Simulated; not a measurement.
# Na4N8P4, a composed functional: a self-consistent calculation at fixed positions

Program: an electronic-structure code (development build), plane waves with its own PAW datasets. The cell is a slab in vacuum. It was generated, and needn't be a real material.

## Input

Lengths are in Å, energies in eV and positions fractional. Keys for the starting density, mixing and convergence are left out.

```yaml
crystal:
  lattice:
    - [4.896297, 0.0, 0.0]
    - [-2.66581, 4.319247, 0.0]
    - [0.0, 0.0, 15.86336]
  atoms:
    - { symbol: Na, position: [0.811313, 0.185785, 0.228957] }
    - { symbol: Na, position: [0.14796, 0.838716, 0.484295] }
    - { symbol: Na, position: [0.843734, 0.233881, 0.04888] }
    - { symbol: Na, position: [0.131175, 0.836268, 0.30057] }
    - { symbol: "N", position: [0.379567, 0.128101, 0.17486] }
    - { symbol: "N", position: [0.722782, 0.845785, 0.423783] }
    - { symbol: "N", position: [0.192088, 0.550569, 0.132996] }
    - { symbol: "N", position: [0.528719, 0.206564, 0.385985] }
    - { symbol: "N", position: [0.795875, 0.760545, 0.108332] }
    - { symbol: "N", position: [0.145253, 0.418107, 0.355342] }
    - { symbol: "N", position: [0.287841, 0.997387, 0.022173] }
    - { symbol: "N", position: [0.615291, 0.651252, 0.260032] }
    - { symbol: P, position: [0.191425, 0.861167, 0.103973] }
    - { symbol: P, position: [0.47537, 0.510021, 0.343755] }
    - { symbol: P, position: [0.4527, 0.504537, 0.172241] }
    - { symbol: P, position: [0.824632, 0.183309, 0.421157] }
kpoints:
  mp_grid: { grid: [4, 4, 1], shift: [0.5, 0.0, 0.0] }
magnetization:
  spin_polarized: false
scf:
  occupations: { method: fermi_dirac }
  lower_state_search: "off"
hamiltonian:
  pseudopotentials: { kind: paw }
  xc:
    exchange: { pbe: { weight: 1.0, kappa: 1.291, mu: 0.1766 } }
    correlation: pbesol
basis:
  ecutwfc: 420
```

## Result

- Free energy: -12010.4380 eV per cell, -750.6524 eV per atom (its zero depends on the PAW datasets)
- Energy extrapolated to zero smearing: -12010.3232 eV per cell
- Valence electrons: 96
- k-points at the start of the run: 8
- Spin: not polarised

Electrons near each atom are the smooth valence density's integral over a sphere (radii in Å: Na 1.40, N 1.02, P 1.39). The spheres may overlap, only waves up to 11 Å⁻¹ are summed, and the values aren't ionic charges.

| Atom | Electrons |
|---|---|
| Na 1 | 8.60 |
| Na 2 | 8.32 |
| Na 3 | 8.49 |
| Na 4 | 8.58 |
| N 5 | 5.24 |
| N 6 | 5.22 |
| N 7 | 5.47 |
| N 8 | 5.18 |
| N 9 | 5.00 |
| N 10 | 5.51 |
| N 11 | 5.12 |
| N 12 | 5.59 |
| P 13 | 8.36 |
| P 14 | 7.90 |
| P 15 | 7.50 |
| P 16 | 7.09 |

Long-wave Fourier components of the smooth valence density, as its integral over the cell times exp(-iG·r), in electrons:

| h k l | d, Å | Re | Im |
|---|---|---|---|
| 0 0 1 | 15.863 | 0.17 | -60.4 |
| 0 0 2 | 7.932 | -0.31 | -1.06 |
| 0 0 3 | 5.288 | -0.23 | -17.3 |
| 1 -1 0 | 4.351 | -8.58 | -4.50 |
| 0 1 0 | 4.319 | 9.92 | 1.53 |
| 1 -1 1 | 4.196 | -2.79 | 5.77 |
| 1 -1 -1 | 4.196 | -4.07 | 1.42 |
| 0 1 1 | 4.168 | -1.21 | -9.60 |
| 0 1 -1 | 4.168 | -0.35 | -7.38 |
| 1 0 0 | 4.167 | 6.53 | -2.10 |
| 1 0 1 | 4.030 | 0.65 | 1.86 |
| 1 0 -1 | 4.030 | -0.50 | 3.77 |
| 0 0 4 | 3.966 | 1.41 | -2.67 |
| 1 -1 2 | 3.814 | -4.71 | -2.41 |

This state isn't known to be the ground state.
